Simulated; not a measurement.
# PdTe2, PBE: a self-consistent calculation at fixed positions

Program: an electronic-structure code (development build), plane waves with its own PAW datasets. The cell is strained, with displaced atoms. It was generated, and needn't be a real material.

## Input

Lengths are in Å, energies in eV and positions fractional. Keys for the starting density, mixing and convergence are left out.

```yaml
crystal:
  lattice:
    - [4.119134, 0.033657, 0.102959]
    - [-2.030419, 3.22724, -0.073887]
    - [0.130822, -0.032876, 5.037126]
  atoms:
    - { symbol: Pd, position: [0.032432, 0.032195, 0.037027] }
    - { symbol: Te, position: [0.387547, 0.665482, 0.197684] }
    - { symbol: Te, position: [0.731736, 0.307718, 0.700075] }
kpoints:
  mp_grid: { grid: [5, 6, 4], shift: [0.0, 0.0, 0.0] }
magnetization:
  spin_polarized: false
scf:
  occupations: { method: fermi_dirac }
  lower_state_search: "off"
hamiltonian:
  pseudopotentials: { kind: paw }
  xc: pbe
basis:
  ecutwfc: 420
```

## Result

- Free energy: -20931.4784 eV per cell, -6977.1595 eV per atom (its zero depends on the PAW datasets)
- Energy extrapolated to zero smearing: -20931.4483 eV per cell
- Valence electrons: 50
- k-points at the start of the run: 62
- Spin: not polarised

Electrons near each atom are the smooth valence density's integral over a sphere (radii in Å: Pd 1.40, Te 1.40). The spheres may overlap, only waves up to 11 Å⁻¹ are summed, and the values aren't ionic charges.

| Atom | Electrons |
|---|---|
| Pd 1 | 17.92 |
| Te 2 | 14.53 |
| Te 3 | 14.05 |

Long-wave Fourier components of the smooth valence density, as its integral over the cell times exp(-iG·r), in electrons:

| h k l | d, Å | Re | Im |
|---|---|---|---|
| 0 0 1 | 5.032 | 15.0 | -3.43 |
| 1 0 0 | 3.503 | 3.48 | 1.00 |
| 1 -1 0 | 3.447 | 1.74 | 5.46 |
| 0 1 0 | 3.244 | 3.52 | -3.23 |
| 1 0 1 | 2.924 | -5.85 | -3.97 |
| 1 -1 1 | 2.913 | 25.5 | -4.63 |
| 1 0 -1 | 2.828 | 23.0 | -9.62 |
| 1 -1 -1 | 2.779 | 0.55 | 12.5 |
| 0 1 -1 | 2.744 | -4.39 | 3.96 |
| 0 1 1 | 2.709 | 23.7 | 1.45 |
| 0 0 2 | 2.516 | -3.83 | -13.9 |
| 1 -1 2 | 2.083 | 14.5 | -2.15 |
| 1 0 2 | 2.079 | 11.7 | -3.33 |
| 2 -1 0 | 2.057 | 15.8 | -10.6 |

This state isn't known to be the ground state.
